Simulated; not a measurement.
# Sb3CuN2, a composed functional: a self-consistent calculation at fixed positions

Program: an electronic-structure code (development build), plane waves with its own PAW datasets. The cell is a known structure type with other elements put in, then strained and with its atoms displaced. It was generated, and needn't be a real material.

## Input

Lengths are in Å, energies in eV and positions fractional. Keys for the starting density, mixing and convergence are left out.

```yaml
crystal:
  lattice:
    - [3.715798, -0.011263, 0.031323]
    - [-0.011263, 3.741881, 0.004]
    - [0.068649, 0.008766, 8.061384]
  atoms:
    - { symbol: Sb, position: [0.539887, 0.527853, 0.981112] }
    - { symbol: Cu, position: [0.017989, 0.009351, 0.981897] }
    - { symbol: "N", position: [0.941426, 0.490737, 0.754334] }
    - { symbol: "N", position: [0.531025, 0.075497, 0.289698] }
    - { symbol: Sb, position: [0.050983, 0.602221, 0.398184] }
    - { symbol: Sb, position: [0.518917, 0.950746, 0.609775] }
kpoints:
  mp_grid: { grid: [5, 5, 3], shift: [0.0, 0.5, 0.0] }
magnetization:
  spin_polarized: false
scf:
  occupations: { method: fermi_dirac }
  lower_state_search: "off"
hamiltonian:
  pseudopotentials: { kind: paw }
  xc: { exchange: rpw86, correlation: pbe }
total_charge: -2
basis:
  ecutwfc: 420
```

## Result

- Free energy: -27005.5171 eV per cell, -4500.9195 eV per atom (its zero depends on the PAW datasets)
- Energy extrapolated to zero smearing: -27005.4575 eV per cell
- Valence electrons: 76
- k-points at the start of the run: 38
- Spin: not polarised

Electrons near each atom are the smooth valence density's integral over a sphere (radii in Å: Sb 1.40, Cu 1.40, N 1.02). The spheres may overlap, only waves up to 11 Å⁻¹ are summed, and the values aren't ionic charges.

| Atom | Electrons |
|---|---|
| Sb 1 | 13.34 |
| Cu 2 | 18.71 |
| N 3 | 4.60 |
| N 4 | 4.52 |
| Sb 5 | 13.17 |
| Sb 6 | 13.22 |

Long-wave Fourier components of the smooth valence density, as its integral over the cell times exp(-iG·r), in electrons:

| h k l | d, Å | Re | Im |
|---|---|---|---|
| 0 0 1 | 8.060 | 9.10 | 4.35 |
| 0 0 2 | 4.030 | 23.9 | 8.06 |
| 0 1 0 | 3.742 | 6.80 | 8.20 |
| 1 0 0 | 3.715 | 5.10 | 0.92 |
| 0 1 1 | 3.397 | 3.97 | -1.58 |
| 1 0 1 | 3.396 | 3.58 | -1.85 |
| 0 1 -1 | 3.391 | 3.86 | -9.92 |
| 1 0 -1 | 3.353 | 10.0 | 5.99 |
| 1 0 2 | 2.755 | 9.20 | 13.6 |
| 0 1 2 | 2.745 | 4.32 | -7.50 |
| 0 1 -2 | 2.739 | 7.70 | 15.5 |
| 1 0 -2 | 2.709 | 3.28 | -17.0 |
| 0 0 3 | 2.687 | 29.1 | 6.15 |
| 1 -1 0 | 2.644 | 1.03 | -2.34 |

This state isn't known to be the ground state.
